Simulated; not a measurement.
# OsTe, r2SCAN: a self-consistent calculation at fixed positions

Program: an electronic-structure code (development build), plane waves with its own PAW datasets. The cell is a known structure type with other elements put in, at an estimated volume. It was generated, and needn't be a real material.

## Input

Lengths are in Å, energies in eV and positions fractional. Keys for the starting density, mixing and convergence are left out.

```yaml
crystal:
  lattice:
    - [0.0, 2.854529, 2.854529]
    - [2.854529, 0.0, 2.854529]
    - [2.854529, 2.854529, 0.0]
  atoms:
    - { symbol: Os, position: [0.0, 0.0, 0.0] }
    - { symbol: Te, position: [0.5, 0.5, 0.5] }
kpoints:
  mp_grid: { grid: [6, 6, 6], shift: [0.0, 0.0, 0.0] }
magnetization:
  spin_polarized: false
scf:
  occupations: { method: fermi_dirac }
  lower_state_search: "off"
hamiltonian:
  pseudopotentials: { kind: paw }
  xc: r2scan
basis:
  ecutwfc: 500
```

## Result

- Free energy: -18389.9360 eV per cell, -9194.9680 eV per atom (its zero depends on the PAW datasets)
- Energy extrapolated to zero smearing: -18389.8923 eV per cell
- Valence electrons: 32
- k-points at the start of the run: 16
- Spin: not polarised

Electrons near each atom are the smooth valence density's integral over a sphere (radii in Å: Os 1.40, Te 1.40). The spheres may overlap, only waves up to 11 Å⁻¹ are summed, and the values aren't ionic charges.

| Atom | Electrons |
|---|---|
| Os 1 | 14.64 |
| Te 2 | 14.09 |

Long-wave Fourier components of the smooth valence density, as its integral over the cell times exp(-iG·r), in electrons:

| h k l | d, Å | Re | Im |
|---|---|---|---|
| 0 0 1 | 3.296 | -0.09 | 0.00 |
| 0 1 0 | 3.296 | -0.09 | 0.00 |
| 1 0 0 | 3.296 | -0.09 | 0.00 |
| 1 1 1 | 3.296 | -0.09 | 0.00 |
| 0 1 1 | 2.854 | 17.5 | 0.00 |
| 1 0 1 | 2.854 | 17.5 | 0.00 |
| 1 1 0 | 2.854 | 17.5 | 0.00 |
| 0 1 -1 | 2.018 | 11.3 | 0.00 |
| 1 0 -1 | 2.018 | 11.3 | 0.00 |
| 1 1 2 | 2.018 | 11.3 | 0.00 |
| 1 2 1 | 2.018 | 11.3 | 0.00 |
| 1 -1 0 | 2.018 | 11.3 | 0.00 |
| 2 1 1 | 2.018 | 11.3 | 0.00 |
| 1 1 -1 | 1.721 | -1.09 | 0.00 |

This state isn't known to be the ground state.
